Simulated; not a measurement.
# Fe4Al2B4, a composed functional: a self-consistent calculation at fixed positions

Program: an electronic-structure code (development build), plane waves with its own PAW datasets. The cell is strained, with displaced atoms. It was generated, and needn't be a real material.

## Input

Lengths are in Å, energies in eV and positions fractional. Keys for the starting density, mixing and convergence are left out.

```yaml
crystal:
  lattice:
    - [3.003443, -0.031015, -0.013295]
    - [1.573098, -5.609465, -2.867996]
    - [0.025994, 0.048318, -5.81573]
  atoms:
    - { symbol: Fe, position: [0.178664, 0.701824, 0.13768] }
    - { symbol: Fe, position: [0.1229, 0.694663, 0.625403] }
    - { symbol: Fe, position: [0.853415, 0.305981, 0.332015] }
    - { symbol: Fe, position: [0.857436, 0.280145, 0.869455] }
    - { symbol: Al, position: [0.464746, 0.001549, 0.268576] }
    - { symbol: Al, position: [0.555847, 9.0e-05, 0.75307] }
    - { symbol: B, position: [0.672147, 0.636358, 0.422199] }
    - { symbol: B, position: [0.780656, 0.590779, 0.985811] }
    - { symbol: B, position: [0.343438, 0.443698, 0.036059] }
    - { symbol: B, position: [0.311278, 0.416916, 0.539076] }
kpoints:
  mp_grid: { grid: [6, 3, 4], shift: [0.5, 0.0, 0.5] }
magnetization:
  spin_polarized: false
scf:
  occupations: { method: fermi_dirac }
  lower_state_search: "off"
hamiltonian:
  pseudopotentials: { kind: paw }
  xc:
    exchange: { pbe: { weight: 1.0, kappa: 0.805, mu: 0.273 } }
    correlation: { pbe: { weight: 1.0, beta: 0.0725 } }
basis:
  ecutwfc: 420
```

## Result

- Free energy: -19714.2777 eV per cell, -1971.4278 eV per atom (its zero depends on the PAW datasets)
- Energy extrapolated to zero smearing: -19714.1145 eV per cell
- Valence electrons: 82
- k-points at the start of the run: 36
- Spin: not polarised

Electrons near each atom are the smooth valence density's integral over a sphere (radii in Å: Fe 1.40, Al 1.40, B 1.15). The spheres may overlap, only waves up to 11 Å⁻¹ are summed, and the values aren't ionic charges.

| Atom | Electrons |
|---|---|
| Fe 1 | 16.69 |
| Fe 2 | 16.39 |
| Fe 3 | 16.36 |
| Fe 4 | 15.99 |
| Al 5 | 2.52 |
| Al 6 | 2.33 |
| B 7 | 3.27 |
| B 8 | 3.53 |
| B 9 | 3.50 |
| B 10 | 3.10 |

Long-wave Fourier components of the smooth valence density, as its integral over the cell times exp(-iG·r), in electrons:

| h k l | d, Å | Re | Im |
|---|---|---|---|
| 0 1 0 | 5.617 | -21.0 | 0.69 |
| 0 0 1 | 5.200 | 1.99 | -3.57 |
| 0 1 1 | 5.129 | 0.54 | -0.91 |
| 0 1 -1 | 3.172 | 0.35 | -5.09 |
| 0 2 1 | 3.124 | 1.26 | 0.69 |
| 1 1 0 | 2.916 | 24.2 | 0.41 |
| 0 1 2 | 2.908 | 38.1 | 6.94 |
| 1 0 0 | 2.886 | 24.3 | -0.02 |
| 0 2 0 | 2.808 | -33.5 | -2.71 |
| 1 1 1 | 2.678 | -0.04 | -5.89 |
| 1 0 -1 | 2.658 | -0.01 | -0.67 |
| 0 0 2 | 2.600 | -4.57 | -1.24 |
| 0 2 2 | 2.565 | -13.1 | -3.54 |
| 1 2 1 | 2.428 | 4.97 | 1.59 |

This state isn't known to be the ground state.
